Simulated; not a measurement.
# Si2Mn6, r2SCAN: a self-consistent calculation at fixed positions

Program: an electronic-structure code (development build), plane waves with its own PAW datasets. The cell is disordered. It was generated, and needn't be a real material.

## Input

Lengths are in Å, energies in eV and positions fractional. Keys for the starting density, mixing and convergence are left out.

```yaml
crystal:
  lattice:
    - [4.31592, 1.05731, 0.188067]
    - [-1.515715, 5.029027, 0.294525]
    - [0.495624, 0.141141, 4.107745]
  atoms:
    - { symbol: Si, position: [0.03212, 0.157227, 0.654445] }
    - { symbol: Si, position: [0.663994, 0.295182, 0.953506] }
    - { symbol: Mn, position: [0.960809, 0.505471, 0.246174] }
    - { symbol: Mn, position: [0.061418, 0.98571, 0.169929] }
    - { symbol: Mn, position: [0.537535, 0.788189, 0.14121] }
    - { symbol: Mn, position: [0.970125, 0.733522, 0.728487] }
    - { symbol: Mn, position: [0.39359, 0.474151, 0.587234] }
    - { symbol: Mn, position: [0.497185, 0.01159, 0.632969] }
kpoints:
  mp_grid: { grid: [4, 4, 5], shift: [0.0, 0.5, 0.5] }
magnetization:
  spin_polarized: false
scf:
  occupations: { method: fermi_dirac, width: 0.0491 }
  lower_state_search: "off"
hamiltonian:
  pseudopotentials: { kind: paw }
  xc: r2scan
basis:
  ecutwfc: 500
```

## Result

- Free energy: -24696.1714 eV per cell, -3087.0214 eV per atom (its zero depends on the PAW datasets)
- Energy extrapolated to zero smearing: -24696.1282 eV per cell
- Valence electrons: 98
- k-points at the start of the run: 40
- Spin: not polarised

Electrons near each atom are the smooth valence density's integral over a sphere (radii in Å: Si 1.40, Mn 1.40). The spheres may overlap, only waves up to 11 Å⁻¹ are summed, and the values aren't ionic charges.

| Atom | Electrons |
|---|---|
| Si 1 | 4.69 |
| Si 2 | 4.15 |
| Mn 3 | 15.00 |
| Mn 4 | 15.13 |
| Mn 5 | 14.96 |
| Mn 6 | 15.19 |
| Mn 7 | 15.02 |
| Mn 8 | 15.20 |

Long-wave Fourier components of the smooth valence density, as its integral over the cell times exp(-iG·r), in electrons:

| h k l | d, Å | Re | Im |
|---|---|---|---|
| 0 1 0 | 5.244 | 2.62 | 19.6 |
| 1 0 0 | 4.378 | 2.62 | -2.92 |
| 0 0 1 | 4.074 | -5.58 | -2.49 |
| 1 -1 0 | 3.464 | -1.22 | -3.89 |
| 0 1 1 | 3.320 | 9.64 | 8.56 |
| 1 0 1 | 3.272 | 12.9 | -5.66 |
| 1 1 0 | 3.266 | -10.1 | 3.01 |
| 0 1 -1 | 3.123 | 6.27 | 5.84 |
| 1 1 1 | 2.783 | -21.1 | -15.6 |
| 1 -1 1 | 2.768 | 10.7 | 1.07 |
| 1 0 -1 | 2.759 | 7.27 | 17.1 |
| 0 2 0 | 2.622 | 18.7 | 4.88 |
| 1 -1 -1 | 2.526 | -5.84 | 0.94 |
| 1 1 -1 | 2.364 | 24.6 | -11.5 |

This state isn't known to be the ground state.
